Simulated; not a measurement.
# SeSb, RPBE: a self-consistent calculation at fixed positions

Program: an electronic-structure code (development build), plane waves with its own PAW datasets. The cell is a known structure type with other elements put in, at an estimated volume. It was generated, and needn't be a real material.

## Input

Lengths are in Å, energies in eV and positions fractional. Keys for the starting density, mixing and convergence are left out.

```yaml
crystal:
  lattice:
    - [0.0, 3.142893, 3.142893]
    - [3.142893, 0.0, 3.142893]
    - [3.142893, 3.142893, 0.0]
  atoms:
    - { symbol: Se, position: [0.25, 0.25, 0.25] }
    - { symbol: Sb, position: [0.0, 0.0, 0.0] }
kpoints:
  mp_grid: { grid: [5, 5, 5], shift: [0.0, 0.0, 0.0] }
magnetization:
  spin_polarized: false
scf:
  occupations: { method: fermi_dirac }
  lower_state_search: "off"
hamiltonian:
  pseudopotentials: { kind: paw }
  xc: rpbe
basis:
  ecutwfc: 420
```

## Result

- Free energy: -11967.5039 eV per cell, -5983.7519 eV per atom (its zero depends on the PAW datasets)
- Energy extrapolated to zero smearing: -11967.4831 eV per cell
- Valence electrons: 31
- k-points at the start of the run: 10
- Spin: not polarised

Electrons near each atom are the smooth valence density's integral over a sphere (radii in Å: Se 1.40, Sb 1.40). The spheres may overlap, only waves up to 11 Å⁻¹ are summed, and the values aren't ionic charges.

| Atom | Electrons |
|---|---|
| Se 1 | 15.05 |
| Sb 2 | 13.02 |

Long-wave Fourier components of the smooth valence density, as its integral over the cell times exp(-iG·r), in electrons:

| h k l | d, Å | Re | Im |
|---|---|---|---|
| 0 0 1 | 3.629 | 10.1 | -12.1 |
| 0 1 0 | 3.629 | 10.1 | -12.1 |
| 1 0 0 | 3.629 | 10.1 | -12.1 |
| 1 1 1 | 3.629 | 10.1 | 12.1 |
| 0 1 1 | 3.143 | -2.03 | 0.00 |
| 1 0 1 | 3.143 | -2.03 | 0.00 |
| 1 1 0 | 3.143 | -2.03 | 0.00 |
| 0 1 -1 | 2.222 | 15.3 | 0.00 |
| 1 0 -1 | 2.222 | 15.3 | 0.00 |
| 1 1 2 | 2.222 | 15.3 | 0.00 |
| 1 2 1 | 2.222 | 15.3 | 0.00 |
| 1 -1 0 | 2.222 | 15.3 | 0.00 |
| 2 1 1 | 2.222 | 15.3 | 0.00 |
| 0 1 2 | 1.895 | 5.48 | 7.33 |

This state isn't known to be the ground state.
